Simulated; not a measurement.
# Hg2Se6Y2Zn2, PBE: a self-consistent calculation at fixed positions

Program: an electronic-structure code (development build), plane waves with its own PAW datasets. The cell is a known structure type with other elements put in, then strained and with its atoms displaced. It was generated, and needn't be a real material.

## Input

Lengths are in Å, energies in eV and positions fractional. Keys for the starting density, mixing and convergence are left out.

```yaml
crystal:
  lattice:
    - [4.014745, 0.012987, -0.025566]
    - [1.982572, -7.731843, -0.085473]
    - [0.067473, -0.100463, -10.804613]
  atoms:
    - { symbol: Hg, position: [0.714694, 0.50316, 0.747873] }
    - { symbol: Hg, position: [0.252596, 0.474713, 0.2411] }
    - { symbol: Se, position: [0.364041, 0.236405, 0.936216] }
    - { symbol: Se, position: [0.641605, 0.736841, 0.44318] }
    - { symbol: Se, position: [0.611269, 0.761915, 0.058706] }
    - { symbol: Se, position: [0.366313, 0.237296, 0.561902] }
    - { symbol: "Y", position: [0.982427, 0.004857, 0.004509] }
    - { symbol: "Y", position: [0.991383, 0.011461, 0.508073] }
    - { symbol: Se, position: [0.069761, 0.878348, 0.740678] }
    - { symbol: Se, position: [0.994963, 0.089213, 0.257088] }
    - { symbol: Zn, position: [0.415649, 0.089376, 0.753998] }
    - { symbol: Zn, position: [0.574054, 0.908136, 0.252341] }
kpoints:
  mp_grid: { grid: [5, 3, 2], shift: [0.5, 0.0, 0.0] }
magnetization:
  spin_polarized: false
scf:
  occupations: { method: fermi_dirac }
  lower_state_search: "off"
hamiltonian:
  pseudopotentials: { kind: paw }
  xc: pbe
total_charge: -2
basis:
  ecutwfc: 420
```

## Result

- Free energy: -74772.7550 eV per cell, -6231.0629 eV per atom (its zero depends on the PAW datasets)
- Energy extrapolated to zero smearing: -74772.7549 eV per cell
- Valence electrons: 184
- k-points at the start of the run: 16
- Spin: not polarised

Electrons near each atom are the smooth valence density's integral over a sphere (radii in Å: Hg 1.40, Se 1.40, Y 1.40, Zn 1.40). The spheres may overlap, only waves up to 11 Å⁻¹ are summed, and the values aren't ionic charges.

| Atom | Electrons |
|---|---|
| Hg 1 | 18.55 |
| Hg 2 | 18.55 |
| Se 3 | 15.22 |
| Se 4 | 15.05 |
| Se 5 | 15.17 |
| Se 6 | 15.21 |
| Y 7 | 8.93 |
| Y 8 | 8.98 |
| Se 9 | 15.14 |
| Se 10 | 15.24 |
| Zn 11 | 11.54 |
| Zn 12 | 11.52 |

Long-wave Fourier components of the smooth valence density, as its integral over the cell times exp(-iG·r), in electrons:

| h k l | d, Å | Re | Im |
|---|---|---|---|
| 0 0 1 | 10.803 | -0.82 | 1.15 |
| 0 1 0 | 7.737 | 26.9 | -0.87 |
| 0 1 1 | 6.347 | 12.7 | -1.10 |
| 0 1 -1 | 6.235 | -11.8 | 0.51 |
| 0 0 2 | 5.401 | -25.5 | -3.24 |
| 0 1 2 | 4.468 | 12.4 | 0.66 |
| 0 1 -2 | 4.390 | 8.44 | 0.22 |
| 1 0 0 | 3.892 | -17.1 | -5.74 |
| 1 1 0 | 3.880 | -20.0 | -5.19 |
| 0 2 0 | 3.869 | 6.73 | -0.22 |
| 1 1 1 | 3.671 | 4.10 | 5.91 |
| 1 0 1 | 3.671 | -3.59 | -5.99 |
| 0 2 1 | 3.664 | 0.82 | -0.61 |
| 1 0 -1 | 3.653 | -1.73 | 1.68 |

This state isn't known to be the ground state.
